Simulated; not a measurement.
# Cd2Cu2F8, a composed functional: a self-consistent calculation at fixed positions

Program: an electronic-structure code (development build), plane waves with its own PAW datasets. The cell matches entry 4030528 of the Crystallography Open Database, at 1.009 times its volume per atom.

## Input

Lengths are in Å, energies in eV and positions fractional. Keys for the starting density, mixing and convergence are left out.

```yaml
crystal:
  lattice:
    - [0.0, 5.34344, 0.0]
    - [5.34344, 0.0, 0.0]
    - [2.67172, 2.67172, -5.174953]
  atoms:
    - { symbol: Cd, position: [0.25, 0.25, 0.5] }
    - { symbol: Cd, position: [0.75, 0.75, 0.5] }
    - { symbol: Cu, position: [0.5, 0.0, 0.0] }
    - { symbol: Cu, position: [0.0, 0.5, 0.0] }
    - { symbol: F, position: [0.8101, 0.3101, 0.746] }
    - { symbol: F, position: [0.3101, 0.4439, 0.746] }
    - { symbol: F, position: [0.4439, 0.9439, 0.746] }
    - { symbol: F, position: [0.9439, 0.8101, 0.746] }
    - { symbol: F, position: [0.6899, 0.5561, 0.254] }
    - { symbol: F, position: [0.1899, 0.6899, 0.254] }
    - { symbol: F, position: [0.0561, 0.1899, 0.254] }
    - { symbol: F, position: [0.5561, 0.0561, 0.254] }
kpoints:
  mp_grid: { grid: [4, 4, 4], shift: [0.0, 0.0, 0.5] }
magnetization:
  spin_polarized: false
scf:
  occupations: { method: gaussian, width: 0.0153 }
  lower_state_search: "off"
hamiltonian:
  pseudopotentials: { kind: paw }
  xc: { exchange: { pbe: 0.23, rpw86: 0.77 }, correlation: pbe }
basis:
  ecutwfc: 420
```

## Result

- Free energy: -36384.5653 eV per cell, -3032.0471 eV per atom (its zero depends on the PAW datasets)
- Energy extrapolated to zero smearing: -36384.5634 eV per cell
- Valence electrons: 134
- k-points at the start of the run: 11
- Spin: not polarised

Electrons near each atom are the smooth valence density's integral over a sphere (radii in Å: Cd 1.40, Cu 1.40, F 0.96). The spheres may overlap, only waves up to 11 Å⁻¹ are summed, and the values aren't ionic charges.

| Atom | Electrons |
|---|---|
| Cd 1 | 18.57 |
| Cd 2 | 18.57 |
| Cu 3 | 18.93 |
| Cu 4 | 18.93 |
| F 5 | 6.70 |
| F 6 | 6.70 |
| F 7 | 6.70 |
| F 8 | 6.70 |
| F 9 | 6.70 |
| F 10 | 6.70 |
| F 11 | 6.70 |
| F 12 | 6.70 |

Long-wave Fourier components of the smooth valence density, as its integral over the cell times exp(-iG·r), in electrons:

| h k l | d, Å | Re | Im |
|---|---|---|---|
| 0 0 1 | 5.175 | -1.45 | 0.00 |
| 1 1 1 | 3.778 | -9.03 | 0.00 |
| 1 -1 0 | 3.778 | -9.03 | 0.00 |
| 1 1 0 | 3.052 | -56.0 | 0.00 |
| 1 1 2 | 3.052 | -56.0 | 0.00 |
| 1 -1 1 | 3.052 | -56.0 | 0.00 |
| 1 -1 -1 | 3.052 | -56.0 | 0.00 |
| 0 2 1 | 2.672 | 24.8 | 0.00 |
| 2 0 1 | 2.672 | 24.8 | 0.00 |
| 0 0 2 | 2.587 | 11.1 | 0.00 |
| 0 2 0 | 2.374 | 3.65 | 0.00 |
| 2 0 0 | 2.374 | 3.65 | 0.00 |
| 0 2 2 | 2.374 | 3.65 | 0.00 |
| 2 0 2 | 2.374 | 3.65 | 0.00 |

This state isn't known to be the ground state.
